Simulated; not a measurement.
# KAl2O6Cl, r2SCAN0: a self-consistent calculation at fixed positions

Program: an electronic-structure code (development build), plane waves with its own PAW datasets. The cell is a known structure type with other elements put in, at an estimated volume. It was generated, and needn't be a real material.

## Input

Lengths are in Å, energies in eV and positions fractional. Keys for the starting density, mixing and convergence are left out.

```yaml
crystal:
  lattice:
    - [5.554227, 0.0, 0.0]
    - [-2.777113, 4.810105, 0.0]
    - [0.0, 0.0, 7.794048]
  atoms:
    - { symbol: K, position: [0.0, 0.0, 0.0] }
    - { symbol: Al, position: [0.3333, 0.6667, 0.0] }
    - { symbol: Al, position: [0.6667, 0.3333, 0.0] }
    - { symbol: O, position: [0.0, 0.63615, 0.1334] }
    - { symbol: O, position: [0.36385, 0.36385, 0.1334] }
    - { symbol: O, position: [0.63615, 0.0, 0.1334] }
    - { symbol: O, position: [0.36385, 0.0, 0.8666] }
    - { symbol: O, position: [0.63615, 0.63615, 0.8666] }
    - { symbol: O, position: [0.0, 0.36385, 0.8666] }
    - { symbol: Cl, position: [0.0, 0.0, 0.5] }
kpoints:
  mp_grid: { grid: [2, 2, 1], shift: [0, 0, 0] }
magnetization:
  spin_polarized: false
scf:
  occupations: { method: fermi_dirac }
hamiltonian:
  pseudopotentials: { kind: paw }
  xc: r2scan0
basis:
  ecutwfc: 500
```

## Result

The hybrid ran on the mesh above. Its free energy and density were then corrected to a 4×4×3 mesh, by adding the change that an r2SCAN run showed between the two meshes.

- Free energy: -7099.2290 eV per cell, -709.9229 eV per atom (its zero depends on the PAW datasets)
- Valence electrons: 58
- k-points at the start of the run: 3
- Spin: not polarised

Electrons near each atom are the smooth valence density's integral over a sphere (radii in Å: K 1.40, Al 1.40, O 0.95, Cl 1.28). The spheres may overlap, only waves up to 11 Å⁻¹ are summed, and the values aren't ionic charges.

| Atom | Electrons |
|---|---|
| K 1 | 8.27 |
| Al 2 | 2.50 |
| Al 3 | 2.50 |
| O 4 | 5.48 |
| O 5 | 5.48 |
| O 6 | 5.48 |
| O 7 | 5.48 |
| O 8 | 5.48 |
| O 9 | 5.48 |
| Cl 10 | 5.77 |

Long-wave Fourier components of the smooth valence density, as its integral over the cell times exp(-iG·r), in electrons:

| h k l | d, Å | Re | Im |
|---|---|---|---|
| 0 0 1 | 7.794 | 29.1 | 0.00 |
| 1 0 0 | 4.810 | 7.34 | 0.00 |
| 0 1 0 | 4.810 | 7.34 | 0.00 |
| 1 -1 0 | 4.810 | 7.33 | 0.00 |
| 0 1 1 | 4.093 | -1.47 | 0.00 |
| 0 1 -1 | 4.093 | -1.47 | 0.00 |
| 1 0 1 | 4.093 | -1.47 | 0.00 |
| 1 0 -1 | 4.093 | -1.47 | 0.00 |
| 1 -1 1 | 4.093 | -1.47 | 0.00 |
| 1 -1 -1 | 4.093 | -1.47 | 0.00 |
| 0 0 2 | 3.897 | 9.44 | 0.00 |
| 0 1 2 | 3.028 | 8.43 | 0.00 |
| 0 1 -2 | 3.028 | 8.43 | 0.00 |
| 1 0 2 | 3.028 | 8.43 | 0.00 |

A later search on this cell and these settings reached a state 119 meV per atom lower, so the state above isn't the ground state.
